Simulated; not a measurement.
# NaSr2Rh, revPBE: a self-consistent calculation at fixed positions

Program: an electronic-structure code (development build), plane waves with its own PAW datasets. The cell is a known structure type with other elements put in, at an estimated volume. It was generated, and needn't be a real material.

## Input

Lengths are in Å, energies in eV and positions fractional. Keys for the starting density, mixing and convergence are left out.

```yaml
crystal:
  lattice:
    - [3.92254514, 0.0, 0.0]
    - [-1.96127257, 3.39702725, 0.0]
    - [0.0, -2.26468079, 6.55530311]
  atoms:
    - { symbol: Na, position: [0.0, 0.0, 0.0] }
    - { symbol: Sr, position: [0.234, 0.468, 0.702] }
    - { symbol: Sr, position: [0.766, 0.532, 0.298] }
    - { symbol: Rh, position: [0.5, 0.0, 0.5] }
kpoints:
  mp_grid: { grid: [5, 6, 3], shift: [0.0, 0.5, 0.0] }
magnetization:
  spin_polarized: false
scf:
  occupations: { method: gaussian, width: 0.0232 }
  lower_state_search: "off"
hamiltonian:
  pseudopotentials: { kind: paw }
  xc: revpbe
basis:
  ecutwfc: 420
```

## Result

- Free energy: -14991.2842 eV per cell, -3747.8211 eV per atom (its zero depends on the PAW datasets)
- Energy extrapolated to zero smearing: -14991.2838 eV per cell
- Valence electrons: 46
- k-points at the start of the run: 45
- Spin: not polarised

Electrons near each atom are the smooth valence density's integral over a sphere (radii in Å: Na 1.40, Sr 1.40, Rh 1.40). The spheres may overlap, only waves up to 11 Å⁻¹ are summed, and the values aren't ionic charges.

| Atom | Electrons |
|---|---|
| Na 1 | 8.45 |
| Sr 2 | 8.48 |
| Sr 3 | 8.48 |
| Rh 4 | 16.67 |

Long-wave Fourier components of the smooth valence density, as its integral over the cell times exp(-iG·r), in electrons:

| h k l | d, Å | Re | Im |
|---|---|---|---|
| 0 0 1 | 6.555 | -12.2 | 0.00 |
| 0 1 -1 | 3.348 | -3.93 | 0.00 |
| 1 0 0 | 3.348 | -3.93 | 0.00 |
| 1 -1 0 | 3.348 | -3.93 | 0.00 |
| 0 0 2 | 3.278 | 9.94 | 0.00 |
| 0 1 0 | 3.211 | 8.36 | 0.00 |
| 1 0 -1 | 3.211 | 8.36 | 0.00 |
| 1 -1 1 | 3.211 | 8.36 | 0.00 |
| 0 1 -2 | 2.795 | 24.3 | 0.00 |
| 1 0 1 | 2.795 | 24.3 | 0.00 |
| 1 -1 -1 | 2.795 | 24.3 | 0.00 |
| 0 1 1 | 2.571 | 0.50 | 0.00 |
| 1 0 -2 | 2.571 | 0.52 | 0.00 |
| 1 -1 2 | 2.571 | 0.51 | 0.00 |

This state isn't known to be the ground state.
